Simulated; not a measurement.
# TiRb2Cl6, PBE +U: a self-consistent calculation at fixed positions

Program: an electronic-structure code (development build), plane waves with its own PAW datasets. The cell is a slab in vacuum. It was generated, and needn't be a real material.

## Input

Lengths are in Å, energies in eV and positions fractional. Keys for the starting density, mixing and convergence are left out.

```yaml
crystal:
  lattice:
    - [7.05714, 0.0, 0.0]
    - [-3.346866, 6.135024, 0.0]
    - [0.0, 0.0, 19.81321898]
  atoms:
    - { symbol: Ti, position: [0.831986, 0.167547, 0.50158551] }
    - { symbol: Rb, position: [0.497017, 0.510632, 0.56944912] }
    - { symbol: Rb, position: [0.16537, 0.843128, 0.42900651] }
    - { symbol: Cl, position: [0.140931, 0.31741, 0.43106594] }
    - { symbol: Cl, position: [0.988203, 0.502134, 0.57099349] }
    - { symbol: Cl, position: [0.531911, 0.039456, 0.56700598] }
    - { symbol: Cl, position: [0.669764, 0.84915, 0.43543558] }
    - { symbol: Cl, position: [0.999796, 0.029318, 0.56802422] }
    - { symbol: Cl, position: [0.679891, 0.333481, 0.43371716] }
kpoints:
  mp_grid: { grid: [3, 3, 1], shift: [0.5, 0.5, 0.0] }
magnetization:
  spin_polarized: true
  magnetic_field: 51.18
scf:
  occupations: { method: fermi_dirac, width: 0.0224 }
hamiltonian:
  pseudopotentials: { kind: paw }
  xc: pbe
  hubbard:
    projectors: all-electron-ortho-atomic
    sites: [{ species: Ti, l: d, u_eff: 4.56 }]
efield:
  axis: 3
  dipole_correction: true
  amplitude: -0.21
basis:
  ecutwfc: 420
```

## Result

- Free energy: -15523.4189 eV per cell, -1724.8243 eV per atom (its zero depends on the PAW datasets)
- Energy extrapolated to zero smearing: -15523.4189 eV per cell
- Valence electrons: 72
- k-points at the start of the run: 5
- Spin: collinear, with every site's spin moment under 0.01 μB

Electrons near each atom are the smooth valence density's integral over a sphere (radii in Å: Ti 1.40, Rb 1.40, Cl 1.28). The spheres may overlap, only waves up to 11 Å⁻¹ are summed, and the values aren't ionic charges.

| Atom | Electrons |
|---|---|
| Ti 1 | 11.00 |
| Rb 2 | 7.43 |
| Rb 3 | 7.43 |
| Cl 4 | 6.24 |
| Cl 5 | 6.22 |
| Cl 6 | 6.27 |
| Cl 7 | 6.24 |
| Cl 8 | 6.27 |
| Cl 9 | 6.24 |

Eigenvalues of the Hubbard occupation matrices (spin up; spin down):

- Ti 1 3d: 0.13 0.14 0.14 0.36 0.38; 0.13 0.14 0.14 0.36 0.38

Long-wave Fourier components of the smooth valence density, as its integral over the cell times exp(-iG·r), in electrons:

| h k l | d, Å | Re | Im |
|---|---|---|---|
| 0 0 1 | 19.813 | -65.4 | 0.34 |
| 0 0 2 | 9.907 | 47.8 | -0.53 |
| 0 0 3 | 6.604 | -24.7 | 0.50 |
| 1 0 0 | 6.195 | 6.05 | 10.4 |
| 0 1 0 | 6.135 | 5.56 | -10.8 |
| 1 -1 0 | 6.039 | -5.55 | 9.12 |
| 1 0 1 | 5.913 | -6.71 | -11.3 |
| 1 0 -1 | 5.913 | -4.78 | -9.08 |
| 0 1 1 | 5.861 | -4.61 | 9.04 |
| 0 1 -1 | 5.861 | -6.42 | 11.9 |
| 1 -1 1 | 5.776 | 4.66 | -8.21 |
| 1 -1 -1 | 5.776 | 6.11 | -9.78 |
| 1 0 2 | 5.253 | 6.55 | 11.6 |
| 1 0 -2 | 5.253 | 3.34 | 7.77 |

This state isn't known to be the ground state.
